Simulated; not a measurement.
# TlHgAl3O6, r2SCAN: a self-consistent calculation at fixed positions

Program: an electronic-structure code (development build), plane waves with its own PAW datasets. The cell is a known structure type with other elements put in, at an estimated volume. It was generated, and needn't be a real material.

## Input

Lengths are in Å, energies in eV and positions fractional. Keys for the starting density, mixing and convergence are left out.

```yaml
crystal:
  lattice:
    - [5.539771, 0.0, 0.0]
    - [0.0, 5.539771, 0.0]
    - [0.0, 0.0, 5.539771]
  atoms:
    - { symbol: Tl, position: [0.0, 0.0, 0.0] }
    - { symbol: Hg, position: [0.5, 0.5, 0.5] }
    - { symbol: Al, position: [0.0, 0.5, 0.5] }
    - { symbol: Al, position: [0.5, 0.0, 0.5] }
    - { symbol: Al, position: [0.5, 0.5, 0.0] }
    - { symbol: O, position: [0.0, 0.24, 0.5] }
    - { symbol: O, position: [0.0, 0.76, 0.5] }
    - { symbol: O, position: [0.5, 0.0, 0.24] }
    - { symbol: O, position: [0.5, 0.0, 0.76] }
    - { symbol: O, position: [0.24, 0.5, 0.0] }
    - { symbol: O, position: [0.76, 0.5, 0.0] }
kpoints:
  mp_grid: { grid: [3, 3, 3], shift: [0.0, 0.0, 0.0] }
magnetization:
  spin_polarized: false
scf:
  occupations: { method: fermi_dirac, width: 0.0898 }
  lower_state_search: "off"
hamiltonian:
  pseudopotentials: { kind: paw }
  xc: r2scan
basis:
  ecutwfc: 500
```

## Result

- Free energy: -30306.1318 eV per cell, -2755.1029 eV per atom (its zero depends on the PAW datasets)
- Energy extrapolated to zero smearing: -30306.0583 eV per cell
- Valence electrons: 78
- k-points at the start of the run: 4
- Spin: not polarised

Electrons near each atom are the smooth valence density's integral over a sphere (radii in Å: Tl 1.40, Hg 1.40, Al 1.40, O 0.95). The spheres may overlap, only waves up to 11 Å⁻¹ are summed, and the values aren't ionic charges.

| Atom | Electrons |
|---|---|
| Tl 1 | 10.88 |
| Hg 2 | 18.55 |
| Al 3 | 6.04 |
| Al 4 | 6.04 |
| Al 5 | 6.04 |
| O 6 | 5.79 |
| O 7 | 5.79 |
| O 8 | 5.79 |
| O 9 | 5.79 |
| O 10 | 5.79 |
| O 11 | 5.79 |

Long-wave Fourier components of the smooth valence density, as its integral over the cell times exp(-iG·r), in electrons:

| h k l | d, Å | Re | Im |
|---|---|---|---|
| 0 0 1 | 5.540 | -7.56 | 0.00 |
| 0 1 0 | 5.540 | -7.56 | 0.00 |
| 1 0 0 | 5.540 | -7.56 | 0.00 |
| 0 1 1 | 3.917 | 12.0 | 0.00 |
| 0 1 -1 | 3.917 | 12.0 | 0.00 |
| 1 0 1 | 3.917 | 12.0 | 0.00 |
| 1 0 -1 | 3.917 | 12.0 | 0.00 |
| 1 1 0 | 3.917 | 12.0 | 0.00 |
| 1 -1 0 | 3.917 | 12.0 | 0.00 |
| 1 1 1 | 3.198 | -5.89 | 0.00 |
| 1 1 -1 | 3.198 | -5.89 | 0.00 |
| 1 -1 1 | 3.198 | -5.89 | 0.00 |
| 1 -1 -1 | 3.198 | -5.89 | 0.00 |
| 0 0 2 | 2.770 | 27.5 | 0.00 |

This state isn't known to be the ground state.
